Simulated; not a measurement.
# Rb2Te2Ag2, a composed functional: a self-consistent calculation at fixed positions

Program: an electronic-structure code (development build), plane waves with its own PAW datasets. The cell is a known structure type with other elements put in, then strained and with its atoms displaced. It was generated, and needn't be a real material.

## Input

Lengths are in Å, energies in eV and positions fractional. Keys for the starting density, mixing and convergence are left out.

```yaml
crystal:
  lattice:
    - [4.686729, -0.002269, 0.0567]
    - [-2.34533, 4.097211, -0.079553]
    - [0.12568, -0.131056, 10.466404]
  atoms:
    - { symbol: Rb, position: [0.994111, 0.995095, 0.998684] }
    - { symbol: Rb, position: [0.010268, 0.007667, 0.497897] }
    - { symbol: Te, position: [0.346869, 0.666515, 0.742299] }
    - { symbol: Te, position: [0.669284, 0.340031, 0.253812] }
    - { symbol: Ag, position: [0.338412, 0.675164, 0.249699] }
    - { symbol: Ag, position: [0.639419, 0.31478, 0.746264] }
kpoints:
  mp_grid: { grid: [5, 5, 2], shift: [0.0, 0.5, 0.5] }
magnetization:
  spin_polarized: false
scf:
  occupations: { method: fermi_dirac }
  lower_state_search: "off"
hamiltonian:
  pseudopotentials: { kind: paw }
  xc:
    exchange: { pbe: { weight: 1.0, kappa: 0.963, mu: 0.1688 } }
    correlation: { pbe: { weight: 1.0, beta: 0.0895 } }
basis:
  ecutwfc: 420
```

## Result

- Free energy: -35414.2792 eV per cell, -5902.3799 eV per atom (its zero depends on the PAW datasets)
- Energy extrapolated to zero smearing: -35414.2791 eV per cell
- Valence electrons: 88
- k-points at the start of the run: 25
- Spin: not polarised

Electrons near each atom are the smooth valence density's integral over a sphere (radii in Å: Rb 1.40, Te 1.40, Ag 1.40). The spheres may overlap, only waves up to 11 Å⁻¹ are summed, and the values aren't ionic charges.

| Atom | Electrons |
|---|---|
| Rb 1 | 7.46 |
| Rb 2 | 7.47 |
| Te 3 | 14.19 |
| Te 4 | 14.18 |
| Ag 5 | 18.09 |
| Ag 6 | 18.11 |

Long-wave Fourier components of the smooth valence density, as the integral over the cell of the density times exp(-iG·r), in electrons:

| h k l | d, Å | Re | Im |
|---|---|---|---|
| 0 0 1 | 10.462 | -1.51 | -0.06 |
| 0 0 2 | 5.231 | -45.9 | -1.19 |
| 0 1 0 | 4.095 | -13.6 | -0.25 |
| 1 -1 0 | 4.068 | -13.8 | -0.29 |
| 1 0 0 | 4.066 | -18.6 | -0.75 |
| 0 1 -1 | 3.846 | -6.51 | -0.70 |
| 1 -1 1 | 3.835 | 5.79 | 1.76 |
| 1 0 1 | 3.801 | -3.79 | -2.16 |
| 0 1 1 | 3.781 | 7.61 | 1.72 |
| 1 0 -1 | 3.779 | 5.10 | 3.09 |
| 1 -1 -1 | 3.749 | -4.83 | -1.36 |
| 0 0 3 | 3.487 | 3.16 | 0.04 |
| 1 -1 2 | 3.264 | 32.0 | 0.88 |
| 0 1 -2 | 3.264 | 30.3 | -0.62 |

This state isn't known to be the ground state.
